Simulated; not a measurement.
# Sb2P4, PBE: a self-consistent calculation at fixed positions

Program: an electronic-structure code (development build), plane waves with its own PAW datasets. The cell is a known structure type with other elements put in, at an estimated volume. It was generated, and needn't be a real material.

## Input

Lengths are in Å, energies in eV and positions fractional. Keys for the starting density, mixing and convergence are left out.

```yaml
crystal:
  lattice:
    - [5.670156, 0.0, 0.0]
    - [0.0, 6.485867, 0.0]
    - [0.0, 0.0, 3.1567]
  atoms:
    - { symbol: Sb, position: [0.0, 0.0, 0.0] }
    - { symbol: Sb, position: [0.5, 0.5, 0.5] }
    - { symbol: P, position: [0.1701, 0.3671, 0.0] }
    - { symbol: P, position: [0.8299, 0.6329, 0.0] }
    - { symbol: P, position: [0.6701, 0.1329, 0.5] }
    - { symbol: P, position: [0.3299, 0.8671, 0.5] }
kpoints:
  mp_grid: { grid: [3, 3, 6], shift: [0.0, 0.5, 0.5] }
magnetization:
  spin_polarized: false
scf:
  occupations: { method: fermi_dirac }
  lower_state_search: "off"
hamiltonian:
  pseudopotentials: { kind: paw }
  xc: pbe
basis:
  ecutwfc: 420
```

## Result

- Free energy: -15987.3545 eV per cell, -2664.5591 eV per atom (its zero depends on the PAW datasets)
- Energy extrapolated to zero smearing: -15987.3047 eV per cell
- Valence electrons: 50
- k-points at the start of the run: 12
- Spin: not polarised

Electrons near each atom are the smooth valence density's integral over a sphere (radii in Å: Sb 1.40, P 1.39). The spheres may overlap, only waves up to 11 Å⁻¹ are summed, and the values aren't ionic charges.

| Atom | Electrons |
|---|---|
| Sb 1 | 13.33 |
| Sb 2 | 13.33 |
| P 3 | 4.46 |
| P 4 | 4.46 |
| P 5 | 4.46 |
| P 6 | 4.46 |

Long-wave Fourier components of the smooth valence density, as its integral over the cell times exp(-iG·r), in electrons:

| h k l | d, Å | Re | Im |
|---|---|---|---|
| 1 1 0 | 4.269 | 18.4 | 0.00 |
| 1 -1 0 | 4.269 | 18.4 | 0.00 |
| 0 2 0 | 3.243 | 18.0 | 0.00 |
| 0 1 1 | 2.838 | 12.8 | 0.00 |
| 0 1 -1 | 2.838 | 12.8 | 0.00 |
| 2 0 0 | 2.835 | 13.5 | 0.00 |
| 1 2 0 | 2.815 | 5.34 | 0.00 |
| 1 -2 0 | 2.815 | -5.34 | 0.00 |
| 1 0 1 | 2.758 | 19.1 | 0.00 |
| 1 0 -1 | 2.758 | 19.1 | 0.00 |
| 2 1 0 | 2.598 | -3.02 | 0.00 |
| 2 -1 0 | 2.598 | 3.02 | 0.00 |
| 1 1 1 | 2.538 | -2.83 | 0.00 |
| 1 1 -1 | 2.538 | -2.83 | 0.00 |

This state isn't known to be the ground state.
